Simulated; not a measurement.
# O6Ba2B2Ca, r2SCAN: a self-consistent calculation at fixed positions

Program: an electronic-structure code (development build), plane waves with its own PAW datasets. The cell is strained, with displaced atoms. It was generated, and needn't be a real material.

## Input

Lengths are in Å, energies in eV and positions fractional. Keys for the starting density, mixing and convergence are left out.

```yaml
crystal:
  lattice:
    - [-0.016603, 5.471405, -0.114822]
    - [4.68817, -2.750429, 0.079828]
    - [-1.553264, 2.862693, -5.838429]
  atoms:
    - { symbol: O, position: [0.278405, 0.380001, 0.823416] }
    - { symbol: O, position: [0.713643, 0.65798, 0.182355] }
    - { symbol: Ba, position: [0.215614, 0.753819, 0.309094] }
    - { symbol: Ba, position: [0.814755, 0.251489, 0.684478] }
    - { symbol: O, position: [0.261952, 0.690137, 0.726433] }
    - { symbol: O, position: [0.257134, 0.209799, 0.278824] }
    - { symbol: O, position: [0.683937, 0.252365, 0.315052] }
    - { symbol: O, position: [0.746021, 0.749828, 0.724509] }
    - { symbol: B, position: [0.440469, 0.659529, 0.756368] }
    - { symbol: B, position: [0.552002, 0.393119, 0.269686] }
    - { symbol: Ca, position: [0.976797, 0.982404, 0.987143] }
kpoints:
  mp_grid: { grid: [4, 4, 3], shift: [0.5, 0.0, 0.5] }
magnetization:
  spin_polarized: false
scf:
  occupations: { method: fermi_dirac }
  lower_state_search: "off"
hamiltonian:
  pseudopotentials: { kind: paw }
  xc: r2scan
basis:
  ecutwfc: 500
```

## Result

- Free energy: -17490.3026 eV per cell, -1590.0275 eV per atom (its zero depends on the PAW datasets)
- Energy extrapolated to zero smearing: -17490.3026 eV per cell
- Valence electrons: 72
- k-points at the start of the run: 24
- Spin: not polarised

Electrons near each atom are the smooth valence density's integral over a sphere (radii in Å: O 0.95, Ba 1.40, B 1.15, Ca 1.40). The spheres may overlap, only waves up to 11 Å⁻¹ are summed, and the values aren't ionic charges.

| Atom | Electrons |
|---|---|
| O 1 | 5.83 |
| O 2 | 5.82 |
| Ba 3 | 7.43 |
| Ba 4 | 7.43 |
| O 5 | 6.12 |
| O 6 | 5.90 |
| O 7 | 5.82 |
| O 8 | 5.88 |
| B 9 | 5.91 |
| B 10 | 4.62 |
| Ca 11 | 8.72 |

Long-wave Fourier components of the smooth valence density, as the integral over the cell of the density times exp(-iG·r), in electrons:

| h k l | d, Å | Re | Im |
|---|---|---|---|
| 0 0 1 | 5.770 | 2.36 | 0.89 |
| 1 -1 1 | 4.610 | -1.02 | 1.28 |
| 0 1 0 | 4.515 | -2.80 | 1.73 |
| 1 0 0 | 4.503 | 2.26 | 0.10 |
| 1 0 1 | 4.199 | 6.08 | 2.95 |
| 0 1 -1 | 4.120 | 9.37 | 6.03 |
| 1 -1 0 | 4.089 | 8.18 | 1.33 |
| 1 -1 2 | 3.255 | 4.33 | -1.36 |
| 0 1 1 | 3.174 | -2.93 | -0.49 |
| 1 0 -1 | 3.132 | 3.20 | -3.12 |
| 0 0 2 | 2.885 | -22.8 | 3.40 |
| 1 0 2 | 2.837 | 18.3 | 1.36 |
| 0 1 -2 | 2.786 | 2.30 | -2.26 |
| 1 -1 -1 | 2.746 | 23.3 | 1.68 |

This state isn't known to be the ground state.
